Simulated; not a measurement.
# N4Be4Ca2, PBE: a self-consistent calculation at fixed positions

Program: an electronic-structure code (development build), plane waves with its own PAW datasets. The cell is strained, with displaced atoms. It was generated, and needn't be a real material.

## Input

Lengths are in Å, energies in eV and positions fractional. Keys for the starting density, mixing and convergence are left out.

```yaml
crystal:
  lattice:
    - [-2.910078, 2.881554, 3.322059]
    - [2.893332, -2.898717, 3.322395]
    - [2.860424, 2.849062, -3.335933]
  atoms:
    - { symbol: "N", position: [0.320869, 0.827697, 0.165815] }
    - { symbol: "N", position: [0.823492, 0.661308, 0.497954] }
    - { symbol: "N", position: [0.674394, 0.171113, 0.823209] }
    - { symbol: "N", position: [0.175166, 0.342786, 0.510448] }
    - { symbol: Be, position: [0.874862, 0.393013, 0.259753] }
    - { symbol: Be, position: [0.366023, 0.090115, 0.462977] }
    - { symbol: Be, position: [0.116509, 0.61866, 0.740434] }
    - { symbol: Be, position: [0.625169, 0.885263, 0.505764] }
    - { symbol: Ca, position: [0.247105, 0.248718, 0.00268] }
    - { symbol: Ca, position: [0.729774, 0.735706, 0.986749] }
kpoints:
  mp_grid: { grid: [4, 4, 5], shift: [0.5, 0.0, 0.0] }
magnetization:
  spin_polarized: false
scf:
  occupations: { method: fermi_dirac }
  lower_state_search: "off"
hamiltonian:
  pseudopotentials: { kind: paw }
  xc: pbe
basis:
  ecutwfc: 420
```

## Result

- Free energy: -5550.7399 eV per cell, -555.0740 eV per atom (its zero depends on the PAW datasets)
- Energy extrapolated to zero smearing: -5550.7399 eV per cell
- Valence electrons: 48
- k-points at the start of the run: 40
- Spin: not polarised

Electrons near each atom are the smooth valence density's integral over a sphere (radii in Å: N 1.02, Be 1.31, Ca 1.40). The spheres may overlap, only waves up to 11 Å⁻¹ are summed, and the values aren't ionic charges.

| Atom | Electrons |
|---|---|
| N 1 | 5.09 |
| N 2 | 5.02 |
| N 3 | 4.99 |
| N 4 | 4.94 |
| Be 5 | 3.36 |
| Be 6 | 3.76 |
| Be 7 | 3.54 |
| Be 8 | 3.62 |
| Ca 9 | 8.52 |
| Ca 10 | 8.53 |

Long-wave Fourier components of the smooth valence density, as the integral over the cell of the density times exp(-iG·r), in electrons:

| h k l | d, Å | Re | Im |
|---|---|---|---|
| 1 0 -1 | 4.360 | 0.88 | -0.38 |
| 0 1 -1 | 4.350 | -0.31 | 0.20 |
| 0 1 0 | 4.339 | -1.10 | 0.22 |
| 1 0 0 | 4.328 | -0.67 | -0.10 |
| 1 -1 0 | 4.095 | 7.62 | 0.21 |
| 0 0 1 | 4.025 | 7.37 | 0.66 |
| 1 1 -1 | 3.322 | 5.95 | -1.08 |
| 1 -1 -1 | 2.877 | 4.98 | -0.21 |
| 1 -1 1 | 2.865 | 3.65 | 0.52 |
| 0 2 -1 | 2.580 | -14.0 | -0.41 |
| 2 0 -1 | 2.580 | -13.2 | -1.02 |
| 1 1 -2 | 2.571 | -14.4 | -0.83 |
| 1 1 0 | 2.553 | -12.9 | -1.15 |
| 2 -1 -1 | 2.414 | -8.57 | -0.23 |

This state isn't known to be the ground state.
